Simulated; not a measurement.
# Cd2F2O2H2, a composed functional: a self-consistent calculation at fixed positions

Program: an electronic-structure code (development build), plane waves with its own PAW datasets. The cell is a known structure type with other elements put in, then strained and with its atoms displaced. It was generated, and needn't be a real material.

## Input

Lengths are in Å, energies in eV and positions fractional. Keys for the starting density, mixing and convergence are left out.

```yaml
crystal:
  lattice:
    - [1.664773, 2.89301, 0.069569]
    - [-1.6363, 2.876572, 0.059804]
    - [0.027402, 0.209591, 9.43953]
  atoms:
    - { symbol: Cd, position: [0.359811, 0.317227, 0.995771] }
    - { symbol: Cd, position: [0.629543, 0.683128, 0.500752] }
    - { symbol: F, position: [0.336944, 0.340151, 0.337504] }
    - { symbol: F, position: [0.635162, 0.696014, 0.838759] }
    - { symbol: O, position: [0.0273, 0.985093, 0.096134] }
    - { symbol: O, position: [0.0145, 0.033768, 0.603784] }
    - { symbol: H, position: [0.991025, 0.057419, 0.995524] }
    - { symbol: H, position: [0.012907, 0.984001, 0.506301] }
kpoints:
  mp_grid: { grid: [6, 6, 2], shift: [0.0, 0.0, 0.0] }
magnetization:
  spin_polarized: false
scf:
  occupations: { method: fermi_dirac }
  lower_state_search: "off"
hamiltonian:
  pseudopotentials: { kind: paw }
  xc: { exchange: r2scan, correlation: pbe }
basis:
  ecutwfc: 500
```

## Result

- Free energy: -19321.2346 eV per cell, -2415.1543 eV per atom (its zero depends on the PAW datasets)
- Energy extrapolated to zero smearing: -19321.2346 eV per cell
- Valence electrons: 68
- k-points at the start of the run: 40
- Spin: not polarised

Electrons near each atom are the smooth valence density's integral over a sphere (radii in Å: Cd 1.40, F 0.96, O 0.95, H 0.66). The spheres may overlap, only waves up to 11 Å⁻¹ are summed, and the values aren't ionic charges.

| Atom | Electrons |
|---|---|
| Cd 1 | 18.95 |
| Cd 2 | 18.98 |
| F 3 | 6.67 |
| F 4 | 6.69 |
| O 5 | 5.90 |
| O 6 | 5.94 |
| H 7 | 1.17 |
| H 8 | 1.24 |

Long-wave Fourier components of the smooth valence density, as its integral over the cell times exp(-iG·r), in electrons:

| h k l | d, Å | Re | Im |
|---|---|---|---|
| 0 0 1 | 9.432 | 0.22 | 0.85 |
| 0 0 2 | 4.716 | 32.0 | 1.88 |
| 0 0 3 | 3.144 | 0.63 | 1.35 |
| 1 1 0 | 2.882 | -6.28 | -2.02 |
| 1 0 0 | 2.877 | -14.0 | -2.30 |
| 0 1 0 | 2.853 | -5.70 | -0.10 |
| 1 1 1 | 2.792 | 7.64 | 18.7 |
| 1 0 1 | 2.773 | -6.85 | -15.5 |
| 0 1 1 | 2.744 | -6.30 | -16.4 |
| 1 0 -1 | 2.731 | 7.38 | -14.1 |
| 1 1 -1 | 2.723 | -8.80 | 18.9 |
| 0 1 -1 | 2.717 | 7.59 | -18.1 |
| 1 1 2 | 2.510 | -6.53 | -12.7 |
| 1 0 2 | 2.486 | -9.56 | -13.5 |

This state isn't known to be the ground state.
